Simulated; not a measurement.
# Rh2Mn2P2F2, PBE: a self-consistent calculation at fixed positions

Program: an electronic-structure code (development build), plane waves with its own PAW datasets. The cell is a known structure type with other elements put in, at an estimated volume. It was generated, and needn't be a real material.

## Input

Lengths are in Å, energies in eV and positions fractional. Keys for the starting density, mixing and convergence are left out.

```yaml
crystal:
  lattice:
    - [3.72315, 0.0, 0.0]
    - [0.0, 3.72315, 0.0]
    - [0.0, 0.0, 8.466746]
  atoms:
    - { symbol: Rh, position: [0.25, 0.25, 0.33343] }
    - { symbol: Rh, position: [0.75, 0.75, 0.66657] }
    - { symbol: Mn, position: [0.25, 0.75, 0.0] }
    - { symbol: Mn, position: [0.75, 0.25, 0.0] }
    - { symbol: P, position: [0.75, 0.75, 0.1444] }
    - { symbol: P, position: [0.25, 0.25, 0.8556] }
    - { symbol: F, position: [0.25, 0.75, 0.5] }
    - { symbol: F, position: [0.75, 0.25, 0.5] }
kpoints:
  mp_grid: { grid: [5, 5, 2], shift: [0.0, 0.0, 0.5] }
magnetization:
  spin_polarized: false
scf:
  occupations: { method: fermi_dirac }
  lower_state_search: "off"
hamiltonian:
  pseudopotentials: { kind: paw }
  xc: pbe
basis:
  ecutwfc: 420
```

## Result

- Free energy: -23726.9528 eV per cell, -2965.8691 eV per atom (its zero depends on the PAW datasets)
- Energy extrapolated to zero smearing: -23726.6743 eV per cell
- Valence electrons: 88
- k-points at the start of the run: 6
- Spin: not polarised

Electrons near each atom are the smooth valence density's integral over a sphere (radii in Å: Rh 1.40, Mn 1.40, P 1.39, F 0.96). The spheres may overlap, only waves up to 11 Å⁻¹ are summed, and the values aren't ionic charges.

| Atom | Electrons |
|---|---|
| Rh 1 | 15.65 |
| Rh 2 | 15.65 |
| Mn 3 | 15.23 |
| Mn 4 | 15.23 |
| P 5 | 4.97 |
| P 6 | 4.97 |
| F 7 | 6.63 |
| F 8 | 6.63 |

Long-wave Fourier components of the smooth valence density, as its integral over the cell times exp(-iG·r), in electrons:

| h k l | d, Å | Re | Im |
|---|---|---|---|
| 0 0 1 | 8.467 | 4.35 | 0.00 |
| 0 0 2 | 4.233 | 22.4 | 0.00 |
| 0 1 1 | 3.408 | -16.8 | 0.00 |
| 0 1 -1 | 3.408 | 16.8 | 0.00 |
| 1 0 1 | 3.408 | -16.8 | 0.00 |
| 1 0 -1 | 3.408 | 16.8 | 0.00 |
| 0 0 3 | 2.822 | 27.1 | 0.00 |
| 0 1 2 | 2.796 | 20.2 | 0.00 |
| 0 1 -2 | 2.796 | -20.2 | 0.00 |
| 1 0 2 | 2.796 | 20.2 | 0.00 |
| 1 0 -2 | 2.796 | -20.2 | 0.00 |
| 1 1 0 | 2.633 | 7.67 | 0.00 |
| 1 -1 0 | 2.633 | -7.67 | 0.00 |
| 1 1 1 | 2.514 | 16.3 | 0.00 |

This state isn't known to be the ground state.
